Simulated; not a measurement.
# Bi8Pt11S8, a composed functional: a self-consistent calculation at fixed positions

Program: an electronic-structure code (development build), plane waves with its own PAW datasets. The cell is a crystal's, with a point defect. It was generated, and needn't be a real material.

## Input

Lengths are in Å, energies in eV and positions fractional. Keys for the starting density, mixing and convergence are left out.

```yaml
crystal:
  lattice:
    - [-8.380241, 0.387351, 8.061199]
    - [4.369726, -3.81473, 4.01653]
    - [4.344108, 4.150846, 4.378263]
  atoms:
    - { symbol: Bi, position: [0.014853, 0.500128, 0.482344] }
    - { symbol: Bi, position: [0.486419, 0.035364, 0.009464] }
    - { symbol: Bi, position: [0.032871, 0.008296, 0.97373] }
    - { symbol: Bi, position: [0.499432, 0.465048, 0.509698] }
    - { symbol: Bi, position: [0.264015, 0.77904, 0.73708] }
    - { symbol: Bi, position: [0.74199, 0.23427, 0.248316] }
    - { symbol: Bi, position: [0.237311, 0.258373, 0.26742] }
    - { symbol: Bi, position: [0.750953, 0.771508, 0.743751] }
    - { symbol: Pt, position: [0.992111, 0.275525, 0.240295] }
    - { symbol: Pt, position: [0.258443, 0.450541, 0.515319] }
    - { symbol: Pt, position: [0.778829, 0.999123, 0.007968] }
    - { symbol: Pt, position: [0.383293, 0.327478, 0.932139] }
    - { symbol: Pt, position: [0.865935, 0.844511, 0.412962] }
    - { symbol: Pt, position: [0.12086, 0.671619, 0.096621] }
    - { symbol: Pt, position: [0.618283, 0.14524, 0.608585] }
    - { symbol: Pt, position: [0.133598, 0.865758, 0.408603] }
    - { symbol: Pt, position: [0.643243, 0.382958, 0.892247] }
    - { symbol: Pt, position: [0.111331, 0.39324, 0.781298] }
    - { symbol: Pt, position: [0.60125, 0.823697, 0.330195] }
    - { symbol: S, position: [0.45905, 0.02687, 0.476186] }
    - { symbol: S, position: [0.970404, 0.554634, 0.952385] }
    - { symbol: S, position: [0.242657, 0.207098, 0.741608] }
    - { symbol: S, position: [0.743617, 0.671996, 0.257711] }
    - { symbol: S, position: [0.009204, 0.982828, 0.56321] }
    - { symbol: S, position: [0.496896, 0.513639, 0.026972] }
    - { symbol: S, position: [0.274223, 0.794305, 0.211658] }
    - { symbol: S, position: [0.78012, 0.300542, 0.717843] }
kpoints:
  mp_grid: { grid: [2, 3, 3], shift: [0.5, 0.5, 0.5] }
magnetization:
  spin_polarized: false
scf:
  occupations: { method: fermi_dirac }
  lower_state_search: "off"
hamiltonian:
  pseudopotentials: { kind: paw }
  xc: { exchange: { slater: 0.88, rpw86: 0.12 }, correlation: pbesol }
basis:
  ecutwfc: 420
```

## Result

- Free energy: -237869.1484 eV per cell, -8809.9685 eV per atom (its zero depends on the PAW datasets)
- Energy extrapolated to zero smearing: -237868.9926 eV per cell
- Valence electrons: 366
- k-points at the start of the run: 9
- Spin: not polarised

Electrons near each atom are the smooth valence density's integral over a sphere (radii in Å: Bi 1.40, Pt 1.40, S 1.32). The spheres may overlap, only waves up to 11 Å⁻¹ are summed, and the values aren't ionic charges.

| Atom | Electrons |
|---|---|
| Bi 1 | 13.10 |
| Bi 2 | 13.05 |
| Bi 3 | 12.93 |
| Bi 4 | 12.92 |
| Bi 5 | 12.72 |
| Bi 6 | 12.79 |
| Bi 7 | 12.85 |
| Bi 8 | 12.79 |
| Pt 9 | 17.06 |
| Pt 10 | 17.79 |
| Pt 11 | 17.06 |
| Pt 12 | 17.46 |
| Pt 13 | 17.08 |
| Pt 14 | 17.35 |
| Pt 15 | 17.10 |
| Pt 16 | 17.26 |
| Pt 17 | 17.20 |
| Pt 18 | 17.52 |
| Pt 19 | 17.17 |
| S 20 | 5.18 |
| S 21 | 5.40 |
| S 22 | 6.62 |
| S 23 | 5.57 |
| S 24 | 5.49 |
| S 25 | 5.52 |
| S 26 | 5.48 |
| S 27 | 5.46 |

Long-wave Fourier components of the smooth valence density, as its integral over the cell times exp(-iG·r), in electrons:

| h k l | d, Å | Re | Im |
|---|---|---|---|
| 1 0 0 | 11.599 | 17.3 | -4.69 |
| 0 0 1 | 6.824 | -6.01 | -10.5 |
| 0 1 0 | 6.461 | -1.10 | -19.4 |
| 0 1 1 | 6.037 | 26.2 | -43.7 |
| 1 0 1 | 5.978 | -0.44 | -15.7 |
| 1 -1 0 | 5.842 | 2.41 | 16.3 |
| 2 0 0 | 5.799 | -11.8 | -51.9 |
| 1 0 -1 | 5.791 | -9.97 | 29.6 |
| 1 1 0 | 5.465 | -4.69 | 59.7 |
| 1 -1 -1 | 5.448 | -20.3 | -10.7 |
| 1 1 1 | 5.267 | -4.76 | 0.17 |
| 2 0 1 | 4.501 | 5.64 | -5.31 |
| 2 -1 0 | 4.494 | -10.1 | 20.9 |
| 2 0 -1 | 4.342 | 0.96 | 21.3 |

This state isn't known to be the ground state.
